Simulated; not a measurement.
# Rb2Cl6V2, LDA: a self-consistent calculation at fixed positions

Program: an electronic-structure code (development build), plane waves with its own PAW datasets. The cell is strained, with displaced atoms. It was generated, and needn't be a real material.

## Input

Lengths are in Å, energies in eV and positions fractional. Keys for the starting density, mixing and convergence are left out.

```yaml
crystal:
  lattice:
    - [7.220201, -0.066445, 0.057185]
    - [-3.667644, 6.187266, -0.028674]
    - [0.048539, -8.0e-05, 6.281925]
  atoms:
    - { symbol: Rb, position: [0.337757, 0.671242, 0.736674] }
    - { symbol: Rb, position: [0.676899, 0.342823, 0.213398] }
    - { symbol: Cl, position: [0.118552, 0.297038, 0.248223] }
    - { symbol: Cl, position: [0.808055, 0.170822, 0.73337] }
    - { symbol: Cl, position: [0.63825, 0.830997, 0.213571] }
    - { symbol: Cl, position: [0.841652, 0.665558, 0.783743] }
    - { symbol: Cl, position: [0.189534, 0.861109, 0.267377] }
    - { symbol: Cl, position: [0.330651, 0.174187, 0.811458] }
    - { symbol: V, position: [0.9962, 0.001745, 0.009763] }
    - { symbol: V, position: [0.987048, 0.986705, 0.496459] }
kpoints:
  mp_grid: { grid: [3, 3, 3], shift: [0.0, 0.0, 0.0] }
magnetization:
  spin_polarized: false
scf:
  occupations: { method: fermi_dirac }
  lower_state_search: "off"
hamiltonian:
  pseudopotentials: { kind: paw }
  xc: lda
basis:
  ecutwfc: 420
```

## Result

- Free energy: -18337.9484 eV per cell, -1833.7948 eV per atom (its zero depends on the PAW datasets)
- Energy extrapolated to zero smearing: -18337.6772 eV per cell
- Valence electrons: 86
- k-points at the start of the run: 14
- Spin: not polarised

Electrons near each atom are the smooth valence density's integral over a sphere (radii in Å: Rb 1.40, Cl 1.28, V 1.40). The spheres may overlap, only waves up to 11 Å⁻¹ are summed, and the values aren't ionic charges.

| Atom | Electrons |
|---|---|
| Rb 1 | 7.41 |
| Rb 2 | 7.42 |
| Cl 3 | 6.22 |
| Cl 4 | 6.13 |
| Cl 5 | 6.15 |
| Cl 6 | 6.17 |
| Cl 7 | 6.16 |
| Cl 8 | 6.17 |
| V 9 | 11.96 |
| V 10 | 11.74 |

Long-wave Fourier components of the smooth valence density, as its integral over the cell times exp(-iG·r), in electrons:

| h k l | d, Å | Re | Im |
|---|---|---|---|
| 0 0 1 | 6.281 | 4.75 | -1.20 |
| 1 -1 0 | 6.277 | 19.6 | 0.32 |
| 1 0 0 | 6.177 | 21.1 | 1.90 |
| 0 1 0 | 6.153 | 23.0 | -0.20 |
| 1 -1 1 | 4.471 | 1.37 | -3.58 |
| 1 0 1 | 4.434 | -0.68 | -0.43 |
| 1 -1 -1 | 4.410 | 3.01 | -1.64 |
| 0 1 1 | 4.396 | -2.53 | -4.96 |
| 0 1 -1 | 4.395 | 2.09 | 0.32 |
| 1 0 -1 | 4.375 | -2.94 | 2.72 |
| 2 -1 0 | 3.609 | 20.1 | -0.95 |
| 1 -2 0 | 3.595 | 20.0 | 0.33 |
| 1 1 0 | 3.538 | 20.0 | -2.72 |
| 2 -1 1 | 3.151 | 2.39 | -0.95 |

This state isn't known to be the ground state.
